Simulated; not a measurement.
# In4Er4TlSc3B, a composed functional: a self-consistent calculation at fixed positions

Program: an electronic-structure code (development build), plane waves with its own PAW datasets. The cell is a stack of two films. It was generated, and needn't be a real material.

## Input

Lengths are in Å, energies in eV and positions fractional. Keys for the starting density, mixing and convergence are left out.

```yaml
crystal:
  lattice:
    - [4.061165, -0.011603, -0.009962]
    - [0.011603, -4.124405, 0.008806]
    - [-0.04503, -0.039802, 18.777554]
  atoms:
    - { symbol: In, position: [0.884799, 0.833047, 0.038969] }
    - { symbol: In, position: [0.887003, 0.825244, 0.206038] }
    - { symbol: In, position: [0.870412, 0.832301, 0.370482] }
    - { symbol: In, position: [0.881671, 0.838222, 0.53172] }
    - { symbol: Er, position: [0.365395, 0.335374, 0.121901] }
    - { symbol: Er, position: [0.381946, 0.329038, 0.289037] }
    - { symbol: Er, position: [0.384436, 0.330234, 0.455792] }
    - { symbol: Er, position: [0.384198, 0.343395, 0.616704] }
    - { symbol: Tl, position: [0.873167, 0.914821, 0.904327] }
    - { symbol: Sc, position: [0.888851, 0.420467, 0.756905] }
    - { symbol: Sc, position: [0.356846, 0.416424, 0.901604] }
    - { symbol: Sc, position: [0.380217, 0.914705, 0.756744] }
    - { symbol: B, position: [0.377686, 0.400363, 0.757801] }
kpoints:
  mp_grid: { grid: [5, 5, 1], shift: [0.0, 0.0, 0.5] }
magnetization:
  spin_polarized: false
scf:
  occupations: { method: fermi_dirac }
hamiltonian:
  pseudopotentials: { kind: paw }
  xc: { exchange: r2scan, correlation: pbesol }
basis:
  ecutwfc: 500
```

## Result

- Free energy: -88977.6360 eV per cell, -6844.4335 eV per atom (its zero depends on the PAW datasets)
- Energy extrapolated to zero smearing: -88976.8481 eV per cell
- Valence electrons: 189
- k-points at the start of the run: 13
- Spin: not polarised

Electrons near each atom are the smooth valence density's integral over a sphere (radii in Å: In 1.40, Er 1.40, Tl 1.40, Sc 1.40, B 1.15). The spheres may overlap, only waves up to 11 Å⁻¹ are summed, and the values aren't ionic charges.

| Atom | Electrons |
|---|---|
| In 1 | 11.55 |
| In 2 | 11.54 |
| In 3 | 11.57 |
| In 4 | 11.56 |
| Er 5 | 19.94 |
| Er 6 | 19.99 |
| Er 7 | 20.01 |
| Er 8 | 20.00 |
| Tl 9 | 11.63 |
| Sc 10 | 10.08 |
| Sc 11 | 9.44 |
| Sc 12 | 10.04 |
| B 13 | 3.41 |

Long-wave Fourier components of the smooth valence density, as its integral over the cell times exp(-iG·r), in electrons:

| h k l | d, Å | Re | Im |
|---|---|---|---|
| 0 0 1 | 18.777 | -11.6 | -11.7 |
| 0 0 2 | 9.389 | -2.35 | -2.39 |
| 0 0 3 | 6.259 | -10.3 | -1.16 |
| 0 0 4 | 4.694 | -5.18 | -3.31 |
| 0 1 0 | 4.124 | -16.7 | -26.3 |
| 1 0 0 | 4.061 | -21.4 | -22.7 |
| 0 1 1 | 4.032 | 5.02 | 16.0 |
| 0 1 -1 | 4.025 | 13.1 | 14.5 |
| 1 0 -1 | 3.973 | 17.9 | 7.34 |
| 1 0 1 | 3.965 | 12.6 | 12.4 |
| 0 1 2 | 3.782 | -4.86 | 15.2 |
| 0 1 -2 | 3.770 | 16.7 | -1.88 |
| 0 0 5 | 3.756 | -16.7 | 3.46 |
| 1 0 -2 | 3.734 | 16.8 | -2.29 |

This state isn't known to be the ground state.
